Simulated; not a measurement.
# Mn2Fe4Si2, PBE: a self-consistent calculation at fixed positions

Program: an electronic-structure code (development build), plane waves with its own PAW datasets. The cell is a crystal's, with a point defect. It was generated, and needn't be a real material.

## Input

Lengths are in Å, energies in eV and positions fractional. Keys for the starting density, mixing and convergence are left out.

```yaml
crystal:
  lattice:
    - [-2.765079, 0.006441, 2.812673]
    - [2.770349, -0.000409, 2.817944]
    - [-0.00685, 5.538336, 0.006032]
  atoms:
    - { symbol: Mn, position: [0.995889, 0.019592, 0.989403] }
    - { symbol: Mn, position: [0.486208, 0.515106, 0.496678] }
    - { symbol: Fe, position: [0.982728, 0.515499, 0.237906] }
    - { symbol: Fe, position: [0.500834, 0.008712, 0.746449] }
    - { symbol: Si, position: [0.014387, 0.50967, 0.74592] }
    - { symbol: Fe, position: [0.506567, 0.992118, 0.252403] }
    - { symbol: Si, position: [0.972229, 0.000573, 0.515354] }
    - { symbol: Fe, position: [0.505462, 0.525142, 0.998464] }
kpoints:
  mp_grid: { grid: [5, 5, 3], shift: [0.5, 0.5, 0.5] }
magnetization:
  spin_polarized: false
scf:
  occupations: { method: fermi_dirac }
  lower_state_search: "off"
hamiltonian:
  pseudopotentials: { kind: paw }
  xc: pbe
basis:
  ecutwfc: 420
```

## Result

- Free energy: -26990.4414 eV per cell, -3373.8052 eV per atom (its zero depends on the PAW datasets)
- Energy extrapolated to zero smearing: -26990.1650 eV per cell
- Valence electrons: 102
- k-points at the start of the run: 38
- Spin: not polarised

Electrons near each atom are the smooth valence density's integral over a sphere (radii in Å: Mn 1.40, Fe 1.40, Si 1.40). The spheres may overlap, only waves up to 11 Å⁻¹ are summed, and the values aren't ionic charges.

| Atom | Electrons |
|---|---|
| Mn 1 | 15.20 |
| Mn 2 | 15.23 |
| Fe 3 | 16.27 |
| Fe 4 | 16.45 |
| Si 5 | 4.15 |
| Fe 6 | 16.29 |
| Si 7 | 4.09 |
| Fe 8 | 16.34 |

Long-wave Fourier components of the smooth valence density, as the integral over the cell of the density times exp(-iG·r), in electrons:

| h k l | d, Å | Re | Im |
|---|---|---|---|
| 0 0 1 | 5.538 | 12.1 | -10.5 |
| 0 1 0 | 3.951 | 0.14 | 3.05 |
| 1 0 0 | 3.944 | -22.3 | 1.92 |
| 1 0 1 | 3.217 | 11.6 | -8.07 |
| 0 1 -1 | 3.217 | 4.79 | -11.9 |
| 0 1 1 | 3.216 | 9.64 | 11.1 |
| 1 0 -1 | 3.208 | 8.04 | 11.1 |
| 1 1 0 | 2.815 | -2.29 | -2.39 |
| 0 0 2 | 2.769 | -2.05 | -0.08 |
| 1 -1 0 | 2.768 | -2.14 | 3.07 |
| 1 1 1 | 2.512 | 8.20 | 7.30 |
| 1 1 -1 | 2.507 | 9.87 | -13.1 |
| 1 -1 1 | 2.478 | 8.44 | 10.6 |
| 1 -1 -1 | 2.473 | 9.95 | -9.18 |

This state isn't known to be the ground state. Spin polarisation was switched off, and a magnetic state may lie much lower.
